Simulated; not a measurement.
# Pt4Y2, r2SCAN: a self-consistent calculation at fixed positions

Program: an electronic-structure code (development build), plane waves with its own PAW datasets. The cell is strained, with displaced atoms. It was generated, and needn't be a real material.

## Input

Lengths are in Å, energies in eV and positions fractional. Keys for the starting density, mixing and convergence are left out.

```yaml
crystal:
  lattice:
    - [-0.003235, 3.874152, 3.937346]
    - [3.943243, -0.000575, 3.934686]
    - [3.92633, 3.854578, 0.016339]
  atoms:
    - { symbol: Pt, position: [0.675396, 0.590145, 0.65887] }
    - { symbol: Pt, position: [0.203962, 0.607859, 0.596387] }
    - { symbol: Pt, position: [0.674092, 0.569339, 0.10491] }
    - { symbol: Pt, position: [0.649681, 0.109271, 0.620347] }
    - { symbol: "Y", position: [0.992814, 0.993155, 0.054626] }
    - { symbol: "Y", position: [0.276756, 0.220334, 0.254434] }
kpoints:
  mp_grid: { grid: [4, 4, 4], shift: [0.5, 0.5, 0.5] }
magnetization:
  spin_polarized: false
scf:
  occupations: { method: fermi_dirac }
  lower_state_search: "off"
hamiltonian:
  pseudopotentials: { kind: paw }
  xc: r2scan
basis:
  ecutwfc: 500
```

## Result

- Free energy: -57872.4248 eV per cell, -9645.4041 eV per atom (its zero depends on the PAW datasets)
- Energy extrapolated to zero smearing: -57872.3665 eV per cell
- Valence electrons: 94
- k-points at the start of the run: 32
- Spin: not polarised

Electrons near each atom are the smooth valence density's integral over a sphere (radii in Å: Pt 1.40, Y 1.40). The spheres may overlap, only waves up to 11 Å⁻¹ are summed, and the values aren't ionic charges.

| Atom | Electrons |
|---|---|
| Pt 1 | 17.15 |
| Pt 2 | 17.05 |
| Pt 3 | 17.18 |
| Pt 4 | 17.07 |
| Y 5 | 8.84 |
| Y 6 | 8.78 |

Long-wave Fourier components of the smooth valence density, as its integral over the cell times exp(-iG·r), in electrons:

| h k l | d, Å | Re | Im |
|---|---|---|---|
| 1 0 0 | 4.524 | -11.1 | 16.3 |
| 0 1 0 | 4.520 | -16.2 | 6.54 |
| 1 1 1 | 4.519 | -10.6 | -17.2 |
| 0 0 1 | 4.494 | -11.8 | 11.2 |
| 0 1 1 | 3.936 | -4.19 | -4.18 |
| 1 1 0 | 3.928 | 5.07 | -0.46 |
| 1 0 1 | 3.865 | -1.99 | 0.37 |
| 1 2 1 | 2.785 | 7.86 | 3.94 |
| 1 0 -1 | 2.776 | 11.9 | 8.86 |
| 1 -1 0 | 2.765 | 7.53 | -4.62 |
| 2 1 1 | 2.761 | 13.1 | 7.39 |
| 1 1 2 | 2.751 | 10.1 | -0.98 |
| 0 1 -1 | 2.748 | 8.08 | 3.23 |
| 0 2 1 | 2.374 | 14.8 | 16.2 |

This state isn't known to be the ground state.
